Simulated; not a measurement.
# GaNi2HfSb2P2, r2SCAN: a self-consistent calculation at fixed positions

Program: an electronic-structure code (development build), plane waves with its own PAW datasets. The cell is a stack of two films. It was generated, and needn't be a real material.

## Input

Lengths are in Å, energies in eV and positions fractional. Keys for the starting density, mixing and convergence are left out.

```yaml
crystal:
  lattice:
    - [4.143591, -0.001311, 0.00115]
    - [0.001311, -4.148425, 0.008381]
    - [0.002475, -0.018039, 8.920811]
  atoms:
    - { symbol: Ga, position: [0.684285, 0.319751, 0.26702] }
    - { symbol: Ni, position: [0.174636, 0.289471, 0.08961] }
    - { symbol: Ni, position: [0.664079, 0.798247, 0.104435] }
    - { symbol: Hf, position: [0.155644, 0.77027, 0.268828] }
    - { symbol: Sb, position: [0.847095, 0.338919, 0.529933] }
    - { symbol: Sb, position: [0.351643, 0.817544, 0.814351] }
    - { symbol: P, position: [0.366944, 0.850669, 0.519228] }
    - { symbol: P, position: [0.8758, 0.322591, 0.829703] }
kpoints:
  mp_grid: { grid: [4, 4, 2], shift: [0.5, 0.5, 0.5] }
magnetization:
  spin_polarized: false
scf:
  occupations: { method: methfessel_paxton, width: 0.0304 }
  lower_state_search: "off"
hamiltonian:
  pseudopotentials: { kind: paw }
  xc: r2scan
total_charge: 1
basis:
  ecutwfc: 500
```

## Result

- Free energy: -45741.4333 eV per cell, -5717.6792 eV per atom (its zero depends on the PAW datasets)
- Energy extrapolated to zero smearing: -45741.4326 eV per cell
- Valence electrons: 114
- k-points at the start of the run: 16
- Spin: not polarised

Electrons near each atom are the smooth valence density's integral over a sphere (radii in Å: Ga 1.40, Ni 1.38, Hf 1.40, Sb 1.40, P 1.39). The spheres may overlap, only waves up to 11 Å⁻¹ are summed, and the values aren't ionic charges.

| Atom | Electrons |
|---|---|
| Ga 1 | 12.37 |
| Ni 2 | 17.48 |
| Ni 3 | 17.57 |
| Hf 4 | 24.12 |
| Sb 5 | 13.05 |
| Sb 6 | 12.86 |
| P 7 | 4.49 |
| P 8 | 4.18 |

Long-wave Fourier components of the smooth valence density, as its integral over the cell times exp(-iG·r), in electrons:

| h k l | d, Å | Re | Im |
|---|---|---|---|
| 0 0 1 | 8.921 | 13.8 | -36.7 |
| 0 0 2 | 4.460 | -16.4 | -16.2 |
| 0 1 0 | 4.148 | -1.91 | 11.1 |
| 1 0 0 | 4.144 | 6.22 | -7.84 |
| 0 1 1 | 3.767 | 11.6 | 10.0 |
| 1 0 1 | 3.759 | -8.43 | -18.0 |
| 1 0 -1 | 3.757 | -5.28 | 0.00 |
| 0 1 -1 | 3.756 | -0.41 | 3.76 |
| 0 1 2 | 3.044 | -12.9 | -19.3 |
| 1 0 2 | 3.037 | 9.97 | 11.6 |
| 1 0 -2 | 3.035 | -6.95 | 15.2 |
| 0 1 -2 | 3.032 | 4.41 | -23.7 |
| 0 0 3 | 2.974 | -17.3 | 0.93 |
| 1 1 0 | 2.933 | 6.49 | -17.5 |

This state isn't known to be the ground state.
